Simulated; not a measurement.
# CdSi2Te4, PBE: a self-consistent calculation at fixed positions

Program: an electronic-structure code (development build), plane waves with its own PAW datasets. The cell is a known structure type with other elements put in, at an estimated volume. It was generated, and needn't be a real material.

## Input

Lengths are in Å, energies in eV and positions fractional. Keys for the starting density, mixing and convergence are left out.

```yaml
crystal:
  lattice:
    - [0.0, 6.118861, 0.0]
    - [6.118861, 0.0, 0.0]
    - [3.05943, 3.05943, -5.930063]
  atoms:
    - { symbol: Cd, position: [0.0, 0.0, 0.0] }
    - { symbol: Si, position: [0.75, 0.25, 0.5] }
    - { symbol: Si, position: [0.5, 0.5, 0.0] }
    - { symbol: Te, position: [0.395, 0.405, 0.73] }
    - { symbol: Te, position: [0.595, 0.125, 0.27] }
    - { symbol: Te, position: [0.875, 0.865, 0.73] }
    - { symbol: Te, position: [0.135, 0.605, 0.27] }
kpoints:
  mp_grid: { grid: [4, 4, 3], shift: [0.0, 0.0, 0.5] }
magnetization:
  spin_polarized: false
scf:
  occupations: { method: cold, width: 0.0478 }
  lower_state_search: "off"
hamiltonian:
  pseudopotentials: { kind: paw }
  xc: pbe
basis:
  ecutwfc: 420
```

## Result

- Free energy: -37445.0745 eV per cell, -5349.2964 eV per atom (its zero depends on the PAW datasets)
- Energy extrapolated to zero smearing: -37445.0754 eV per cell
- Valence electrons: 92
- k-points at the start of the run: 26
- Spin: not polarised

Electrons near each atom are the smooth valence density's integral over a sphere (radii in Å: Cd 1.40, Si 1.40, Te 1.40). The spheres may overlap, only waves up to 11 Å⁻¹ are summed, and the values aren't ionic charges.

| Atom | Electrons |
|---|---|
| Cd 1 | 18.77 |
| Si 2 | 3.26 |
| Si 3 | 3.27 |
| Te 4 | 14.16 |
| Te 5 | 14.16 |
| Te 6 | 14.16 |
| Te 7 | 14.16 |

Long-wave Fourier components of the smooth valence density, as its integral over the cell times exp(-iG·r), in electrons:

| h k l | d, Å | Re | Im |
|---|---|---|---|
| 0 0 1 | 5.930 | 10.9 | 0.00 |
| 0 1 0 | 5.438 | 11.4 | -1.35 |
| 0 1 1 | 5.438 | 11.5 | 1.35 |
| 1 0 0 | 5.438 | 11.4 | 1.35 |
| 1 0 1 | 5.438 | 11.4 | -1.35 |
| 1 1 1 | 4.327 | 16.5 | 0.00 |
| 1 -1 0 | 4.327 | 16.5 | 0.00 |
| 1 1 0 | 3.495 | 17.6 | 41.6 |
| 1 1 2 | 3.495 | 17.6 | -41.6 |
| 1 -1 1 | 3.495 | 17.6 | 41.6 |
| 1 -1 -1 | 3.495 | 17.6 | -41.6 |
| 0 1 2 | 3.321 | 16.2 | -1.92 |
| 0 1 -1 | 3.321 | 16.2 | 1.93 |
| 1 0 2 | 3.321 | 16.2 | 1.92 |

This state isn't known to be the ground state.
